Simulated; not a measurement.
# Se4Ti2, PBE +U with spin-orbit coupling: a self-consistent calculation at fixed positions

Program: an electronic-structure code (development build), plane waves with its own PAW datasets. The cell matches entry 1537860 of the Crystallography Open Database, at 0.960 times its volume per atom.

## Input

Lengths are in Å, energies in eV and positions fractional. Keys for the starting density, mixing and convergence are left out.

```yaml
crystal:
  lattice:
    - [1.75029453, 3.0316009, 0.0]
    - [-1.75029453, 3.0316009, 5.9178504]
    - [3.50058907, 0.0, 5.9178504]
  atoms:
    - { symbol: Se, position: [0.375, 0.2917, 0.9583] }
    - { symbol: Se, position: [0.875, 0.7917, 0.4583] }
    - { symbol: Se, position: [0.125, 0.2083, 0.5417] }
    - { symbol: Se, position: [0.625, 0.7083, 0.0417] }
    - { symbol: Ti, position: [0.0, 0.0, 0.0], spin: 1, spin_axis: [0.5, 0.86603, 0.0] }
    - { symbol: Ti, position: [0.5, 0.5, 0.5], spin: 1, spin_axis: [0.5, 0.86603, 0.0] }
kpoints:
  mp_grid: { grid: [5, 4, 4], shift: [0.5, 0.0, 0.0] }
magnetization:
  noncollinear: true
  spin_orbit: true
scf:
  occupations: { method: cold, width: 0.0285 }
hamiltonian:
  pseudopotentials: { kind: paw_fr }
  xc: pbe
  hubbard:
    projectors: all-electron-ortho-atomic
    sites: [{ species: Ti, l: d, u: 4.63, j: 0.6 }]
basis:
  ecutwfc: 420
```

## Result

- Free energy: -26875.5615 eV per cell, -4479.2603 eV per atom (its zero depends on the PAW datasets)
- Energy extrapolated to zero smearing: -26875.5615 eV per cell
- Valence electrons: 88
- k-points at the start of the run: 42
- Spin: spinor wavefunctions, with every site's spin moment under 0.01 μB

Electrons near each atom are the smooth valence density's integral over a sphere (radii in Å: Se 1.40, Ti 1.40). The spheres may overlap, only waves up to 11 Å⁻¹ are summed, and the values aren't ionic charges.

| Atom | Electrons |
|---|---|
| Se 1 | 15.15 |
| Se 2 | 15.15 |
| Se 3 | 15.15 |
| Se 4 | 15.15 |
| Ti 5 | 11.06 |
| Ti 6 | 11.06 |

Eigenvalues of the Hubbard occupation matrices (spin and orbital together):

- Ti 5 3d: 0.13 0.13 0.15 0.15 0.16 0.16 0.43 0.43 0.44 0.44
- Ti 6 3d: 0.13 0.13 0.15 0.15 0.16 0.16 0.43 0.43 0.44 0.44

Long-wave Fourier components of the smooth valence density, as its integral over the cell times exp(-iG·r), in electrons:

| h k l | d, Å | Re | Im |
|---|---|---|---|
| 0 1 1 | 5.918 | 20.4 | 0.00 |
| 1 1 0 | 3.032 | -7.47 | 0.00 |
| 0 1 -1 | 3.032 | -7.49 | 0.00 |
| 1 0 1 | 3.032 | -7.47 | 0.00 |
| 0 2 2 | 2.959 | -29.0 | 0.00 |
| 1 0 -1 | 2.698 | -22.1 | 0.00 |
| 1 2 1 | 2.698 | 48.2 | 0.00 |
| 0 0 2 | 2.698 | 48.2 | 0.00 |
| 1 1 2 | 2.698 | -22.1 | 0.00 |
| 0 2 0 | 2.698 | -22.0 | 0.00 |
| 1 -1 0 | 2.698 | 48.2 | 0.00 |
| 1 -1 -2 | 2.118 | 26.5 | 0.00 |
| 1 3 2 | 2.118 | 26.9 | 0.00 |
| 0 1 3 | 2.118 | 26.9 | 0.00 |

This state isn't known to be the ground state.
